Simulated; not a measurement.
# CuZr2Sb3, a composed functional: a self-consistent calculation at fixed positions

Program: an electronic-structure code (development build), plane waves with its own PAW datasets. The cell is strained, with displaced atoms. It was generated, and needn't be a real material.

## Input

Lengths are in Å, energies in eV and positions fractional. Keys for the starting density, mixing and convergence are left out.

```yaml
crystal:
  lattice:
    - [3.981946, -0.003639, 0.002103]
    - [-0.003639, 3.978659, 0.000798]
    - [0.004641, 0.001762, 8.780071]
  atoms:
    - { symbol: Cu, position: [0.997114, 0.005523, 0.996162] }
    - { symbol: Zr, position: [0.994486, 0.50798, 0.737357] }
    - { symbol: Zr, position: [0.499169, 0.012737, 0.258528] }
    - { symbol: Sb, position: [0.505032, 0.498018, 0.000707] }
    - { symbol: Sb, position: [0.015432, 0.513472, 0.390209] }
    - { symbol: Sb, position: [0.507746, 0.00177, 0.604648] }
kpoints:
  mp_grid: { grid: [5, 5, 2], shift: [0.0, 0.0, 0.5] }
magnetization:
  spin_polarized: false
scf:
  occupations: { method: gaussian, width: 0.0128 }
  lower_state_search: "off"
hamiltonian:
  pseudopotentials: { kind: paw }
  xc: { exchange: r2scan, correlation: pbe }
basis:
  ecutwfc: 500
```

## Result

- Free energy: -34518.8848 eV per cell, -5753.1475 eV per atom (its zero depends on the PAW datasets)
- Energy extrapolated to zero smearing: -34518.8847 eV per cell
- Valence electrons: 88
- k-points at the start of the run: 25
- Spin: not polarised

Electrons near each atom are the smooth valence density's integral over a sphere (radii in Å: Cu 1.40, Zr 1.40, Sb 1.40). The spheres may overlap, only waves up to 11 Å⁻¹ are summed, and the values aren't ionic charges.

| Atom | Electrons |
|---|---|
| Cu 1 | 18.39 |
| Zr 2 | 9.86 |
| Zr 3 | 9.88 |
| Sb 4 | 13.19 |
| Sb 5 | 13.17 |
| Sb 6 | 13.17 |

Long-wave Fourier components of the smooth valence density, as its integral over the cell times exp(-iG·r), in electrons:

| h k l | d, Å | Re | Im |
|---|---|---|---|
| 0 0 1 | 8.780 | 9.00 | 0.01 |
| 0 0 2 | 4.390 | 16.6 | 0.44 |
| 1 0 0 | 3.982 | 5.19 | 0.34 |
| 0 1 0 | 3.979 | 5.27 | -0.13 |
| 1 0 1 | 3.628 | 4.25 | 2.78 |
| 1 0 -1 | 3.625 | 6.72 | -0.85 |
| 0 1 1 | 3.624 | 5.09 | -2.16 |
| 0 1 -1 | 3.623 | 5.67 | -0.34 |
| 1 0 2 | 2.951 | 6.50 | 16.6 |
| 0 1 2 | 2.949 | 5.54 | -15.1 |
| 1 0 -2 | 2.948 | 3.94 | -15.9 |
| 0 1 -2 | 2.947 | 6.96 | 14.4 |
| 0 0 3 | 2.927 | 33.1 | 1.39 |
| 1 -1 0 | 2.817 | -5.04 | -0.14 |

This state isn't known to be the ground state.
